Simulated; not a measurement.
# Cr4O6, r2SCAN: a self-consistent calculation at fixed positions

Program: an electronic-structure code (development build), plane waves with its own PAW datasets. The cell is a known structure type with other elements put in, at an estimated volume. It was generated, and needn't be a real material.

## Input

Lengths are in Å, energies in eV and positions fractional. Keys for the starting density, mixing and convergence are left out.

```yaml
crystal:
  lattice:
    - [2.305209, 3.992731, 0.0]
    - [-2.305209, 3.992731, 0.0]
    - [0.0, -2.661817, 4.15012]
  atoms:
    - { symbol: Cr, position: [0.35596, 0.35596, 0.06788], spin: 3.0 }
    - { symbol: Cr, position: [0.14404, 0.14404, 0.43212], spin: 3.0 }
    - { symbol: Cr, position: [0.64404, 0.64404, 0.93212], spin: 3.0 }
    - { symbol: Cr, position: [0.85596, 0.85596, 0.56788], spin: 3.0 }
    - { symbol: O, position: [0.5526, 0.9474, 0.75] }
    - { symbol: O, position: [0.25, 0.5526, 0.75] }
    - { symbol: O, position: [0.9474, 0.25, 0.75] }
    - { symbol: O, position: [0.4474, 0.0526, 0.25] }
    - { symbol: O, position: [0.75, 0.4474, 0.25] }
    - { symbol: O, position: [0.0526, 0.75, 0.25] }
kpoints:
  mp_grid: { grid: [5, 5, 4], shift: [0.5, 0.5, 0.5] }
magnetization:
  spin_polarized: true
scf:
  occupations: { method: fermi_dirac }
hamiltonian:
  pseudopotentials: { kind: paw }
  xc: r2scan
basis:
  ecutwfc: 500
```

## Result

- Free energy: -16945.9842 eV per cell, -1694.5984 eV per atom (its zero depends on the PAW datasets)
- Energy extrapolated to zero smearing: -16945.9842 eV per cell
- Valence electrons: 92
- k-points at the start of the run: 50 (the crystal's symmetry wasn't imposed)
- Spin: collinear
- Total spin moment of the cell: about 0.0 μB

Electrons near each atom are the smooth valence density's integral over a sphere (radii in Å: Cr 1.40, O 0.95). The spheres may overlap, only waves up to 11 Å⁻¹ are summed, and the values aren't ionic charges. The spin moments are the program's own, from other spheres that don't overlap.

| Atom | Electrons | Spin moment, μB |
|---|---|---|
| Cr 1 | 15.77 | -2.04 |
| Cr 2 | 15.77 | 2.04 |
| Cr 3 | 15.77 | 2.04 |
| Cr 4 | 15.77 | -2.04 |
| O 5 | 6.06 | 0.00 |
| O 6 | 6.06 | 0.00 |
| O 7 | 6.06 | 0.00 |
| O 8 | 6.06 | 0.00 |
| O 9 | 6.06 | 0.00 |
| O 10 | 6.06 | 0.00 |

Long-wave Fourier components of the smooth valence density, as its integral over the cell times exp(-iG·r), in electrons:

| h k l | d, Å | Re | Im |
|---|---|---|---|
| 0 1 -1 | 3.361 | -12.8 | 0.00 |
| 1 0 -1 | 3.361 | -12.8 | 0.00 |
| 1 1 0 | 3.361 | -12.8 | 0.00 |
| 0 1 1 | 2.455 | -26.0 | 0.00 |
| 1 0 1 | 2.455 | -26.0 | 0.00 |
| 1 1 -2 | 2.455 | -26.0 | 0.00 |
| 1 -1 0 | 2.305 | 20.2 | 0.00 |
| 1 2 -1 | 2.305 | 20.2 | 0.00 |
| 2 1 -1 | 2.305 | 20.2 | 0.00 |
| 0 0 2 | 2.075 | -1.27 | 0.00 |
| 1 -1 1 | 2.015 | -15.7 | 0.00 |
| 1 -1 -1 | 2.015 | 15.7 | 0.00 |
| 1 2 0 | 2.015 | -15.7 | 0.00 |
| 2 1 0 | 2.015 | 15.7 | 0.00 |

This state isn't known to be the ground state.
